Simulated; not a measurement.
# O4Co2H2, PBE: a self-consistent calculation at fixed positions

Program: an electronic-structure code (development build), plane waves with its own PAW datasets. The cell is a known structure type with other elements put in, at an estimated volume. It was generated, and needn't be a real material.

## Input

Lengths are in Å, energies in eV and positions fractional. Keys for the starting density, mixing and convergence are left out.

```yaml
crystal:
  lattice:
    - [3.02108043, 0.0, 0.0]
    - [1.51054021, -6.1304396, 0.0]
    - [0.0, 0.0, -3.79596836]
  atoms:
    - { symbol: O, position: [0.074, 0.852, 0.718] }
    - { symbol: O, position: [0.926, 0.148, 0.218] }
    - { symbol: O, position: [0.294, 0.412, 0.736] }
    - { symbol: O, position: [0.706, 0.588, 0.236] }
    - { symbol: Co, position: [0.678, 0.644, 0.75], spin: 3, spin_axis: [0.36787, 0.89769, -0.24254] }
    - { symbol: Co, position: [0.322, 0.356, 0.25], spin: 3, spin_axis: [0.87384, 0.22738, 0.42977] }
    - { symbol: H, position: [0.523, 0.954, 0.542] }
    - { symbol: H, position: [0.477, 0.046, 0.042] }
kpoints:
  mp_grid: { grid: [6, 3, 5], shift: [0.0, 0.0, 0.0] }
magnetization:
  noncollinear: true
  spin_orbit: false
scf:
  occupations: { method: fermi_dirac }
hamiltonian:
  pseudopotentials: { kind: paw }
  xc: pbe
basis:
  ecutwfc: 420
```

## Result

- Free energy: -12544.6728 eV per cell, -1568.0841 eV per atom (its zero depends on the PAW datasets)
- Energy extrapolated to zero smearing: -12544.5800 eV per cell
- Valence electrons: 60
- k-points at the start of the run: 30
- Spin: spinor wavefunctions
- Total spin moment of the cell: about (0.0, 0.0, 0.0) μB

Electrons near each atom are the smooth valence density's integral over a sphere (radii in Å: O 0.95, Co 1.39, H 0.66). The spheres may overlap, only waves up to 11 Å⁻¹ are summed, and the values aren't ionic charges. The spin moments are the program's own, under a smooth weight round each atom that overlaps its neighbours', so an atom can show some of a neighbour's spin and they needn't add up to the total.

| Atom | Electrons | Spin moment (x, y, z), μB |
|---|---|---|
| O 1 | 5.47 | -0.07, 0.09, -0.09 |
| O 2 | 5.47 | 0.07, -0.09, 0.09 |
| O 3 | 5.62 | 0.05, -0.06, 0.06 |
| O 4 | 5.62 | -0.05, 0.06, -0.06 |
| Co 5 | 17.21 | -0.48, 0.64, -0.64 |
| Co 6 | 17.21 | 0.48, -0.64, 0.64 |
| H 7 | 0.40 | -0.03, 0.04, -0.04 |
| H 8 | 0.40 | 0.03, -0.04, 0.04 |

Long-wave Fourier components of the smooth valence density, as the integral over the cell of the density times exp(-iG·r), in electrons:

| h k l | d, Å | Re | Im |
|---|---|---|---|
| 0 1 0 | 6.130 | -20.4 | 0.00 |
| 0 1 1 | 3.227 | -22.7 | -1.34 |
| 0 1 -1 | 3.227 | 22.7 | -1.34 |
| 0 2 0 | 3.065 | -3.67 | 0.00 |
| 1 0 0 | 2.933 | -6.23 | 0.00 |
| 1 1 0 | 2.933 | -6.23 | 0.00 |
| 1 2 0 | 2.429 | 27.7 | 0.00 |
| 1 -1 0 | 2.429 | 27.7 | 0.00 |
| 0 2 1 | 2.385 | 7.76 | -2.36 |
| 0 2 -1 | 2.385 | -7.76 | -2.36 |
| 1 0 1 | 2.321 | -9.38 | 1.13 |
| 1 0 -1 | 2.321 | 9.38 | 1.13 |
| 1 1 1 | 2.321 | 9.38 | -1.13 |
| 1 1 -1 | 2.321 | -9.38 | -1.13 |

This state isn't known to be the ground state.
